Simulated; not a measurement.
# Co2F4, PBE: a self-consistent calculation at fixed positions

Program: an electronic-structure code (development build), plane waves with its own PAW datasets. The cell is a known structure type with other elements put in, at an estimated volume. It was generated, and needn't be a real material.

## Input

Lengths are in Å, energies in eV and positions fractional. Keys for the starting density, mixing and convergence are left out.

```yaml
crystal:
  lattice:
    - [4.83993483, 0.0, 0.0]
    - [0.0, 4.83993483, 0.0]
    - [0.0, 0.0, 3.18153927]
  atoms:
    - { symbol: Co, position: [0.0, 0.0, 0.0], spin: 3.0 }
    - { symbol: Co, position: [0.5, 0.5, 0.5], spin: -3.0 }
    - { symbol: F, position: [0.304, 0.304, 0.0] }
    - { symbol: F, position: [0.696, 0.696, 0.0] }
    - { symbol: F, position: [0.804, 0.196, 0.5] }
    - { symbol: F, position: [0.196, 0.804, 0.5] }
kpoints:
  mp_grid: { grid: [4, 4, 6], shift: [0.5, 0.5, 0.0] }
magnetization:
  spin_polarized: true
scf:
  occupations: { method: fermi_dirac }
hamiltonian:
  pseudopotentials: { kind: paw }
  xc: pbe
basis:
  ecutwfc: 420
```

## Result

- Free energy: -13484.9729 eV per cell, -2247.4955 eV per atom (its zero depends on the PAW datasets)
- Energy extrapolated to zero smearing: -13484.9446 eV per cell
- Valence electrons: 62
- k-points at the start of the run: 24
- Spin: collinear
- Total spin moment of the cell: about 0.0 μB

Electrons near each atom are the smooth valence density's integral over a sphere (radii in Å: Co 1.39, F 0.96). The spheres may overlap, only waves up to 11 Å⁻¹ are summed, and the values aren't ionic charges. The spin moments are the program's own, from other spheres that don't overlap.

| Atom | Electrons | Spin moment, μB |
|---|---|---|
| Co 1 | 16.26 | 2.54 |
| Co 2 | 16.26 | -2.54 |
| F 3 | 6.72 | -0.03 |
| F 4 | 6.72 | -0.03 |
| F 5 | 6.72 | 0.03 |
| F 6 | 6.72 | 0.03 |

Long-wave Fourier components of the smooth valence density, as its integral over the cell times exp(-iG·r), in electrons:

| h k l | d, Å | Re | Im |
|---|---|---|---|
| 1 1 0 | 3.422 | 28.8 | 0.00 |
| 1 -1 0 | 3.422 | 28.8 | 0.00 |
| 0 1 1 | 2.659 | 16.5 | 0.00 |
| 0 1 -1 | 2.659 | 16.5 | 0.00 |
| 1 0 1 | 2.659 | 16.5 | 0.00 |
| 1 0 -1 | 2.659 | 16.5 | 0.00 |
| 0 2 0 | 2.420 | 7.35 | 0.00 |
| 2 0 0 | 2.420 | 7.35 | 0.00 |
| 1 1 1 | 2.330 | -16.4 | 0.00 |
| 1 1 -1 | 2.330 | -16.4 | 0.00 |
| 1 -1 1 | 2.330 | 16.4 | 0.00 |
| 1 -1 -1 | 2.330 | 16.4 | 0.00 |
| 1 2 0 | 2.164 | 10.2 | 0.00 |
| 1 -2 0 | 2.164 | -10.2 | 0.00 |

This state isn't known to be the ground state.
